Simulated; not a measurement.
# Y2, r2SCAN: a self-consistent calculation at fixed positions

Program: an electronic-structure code (development build), plane waves with its own PAW datasets. The system is an isolated atom, molecule or cluster in a periodic box.

## Input

Lengths are in Å, energies in eV and positions fractional. Keys for the starting density, mixing and convergence are left out.

```yaml
crystal:
  lattice:
    - [15.015923, 0.0, 0.0]
    - [0.0, 10.228624, 0.0]
    - [0.0, 0.0, 15.368658]
  atoms:
    - { symbol: "Y", position: [0.277899, 0.538367, 0.986187] }
    - { symbol: "Y", position: [0.515256, 0.601253, 0.236797] }
kpoints:
  mp_grid: { grid: [1, 1, 1], shift: [0.0, 0.0, 0.0] }
magnetization:
  spin_polarized: false
scf:
  occupations: { method: fermi_dirac, width: 0.0895 }
  lower_state_search: "off"
hamiltonian:
  pseudopotentials: { kind: paw }
  xc: r2scan
basis:
  ecutwfc: 500
```

## Result

- Free energy: -7710.3809 eV per cell, -3855.1904 eV per atom (its zero depends on the PAW datasets)
- Energy extrapolated to zero smearing: -7710.2152 eV per cell
- Valence electrons: 22
- k-points at the start of the run: 1
- Spin: not polarised

Electrons near each atom are the smooth valence density's integral over a sphere (radii in Å: Y 1.40). The spheres may overlap, only waves up to 11 Å⁻¹ are summed, and the values aren't ionic charges.

| Atom | Electrons |
|---|---|
| Y 1 | 8.64 |
| Y 2 | 8.64 |

Long-wave Fourier components of the smooth valence density, as its integral over the cell times exp(-iG·r), in electrons:

| h k l | d, Å | Re | Im |
|---|---|---|---|
| 0 0 1 | 15.369 | 11.4 | -9.60 |
| 1 0 0 | 15.016 | -12.3 | -9.36 |
| 1 0 1 | 10.740 | -0.83 | 0.04 |
| 1 0 -1 | 10.740 | -4.41 | -19.7 |
| 0 1 0 | 10.229 | -17.7 | 8.32 |
| 0 1 1 | 8.515 | -4.46 | 9.69 |
| 0 1 -1 | 8.515 | -15.4 | -4.14 |
| 1 1 0 | 8.454 | 11.1 | 2.37 |
| 1 -1 0 | 8.454 | 7.60 | 14.5 |
| 2 0 0 | 7.508 | 0.42 | 1.51 |
| 1 1 1 | 7.407 | -2.50 | 1.33 |
| 1 1 -1 | 7.407 | 11.2 | 14.4 |
| 1 -1 1 | 7.407 | 4.06 | 1.66 |
| 1 -1 -1 | 7.407 | -3.88 | 17.5 |

This state isn't known to be the ground state.
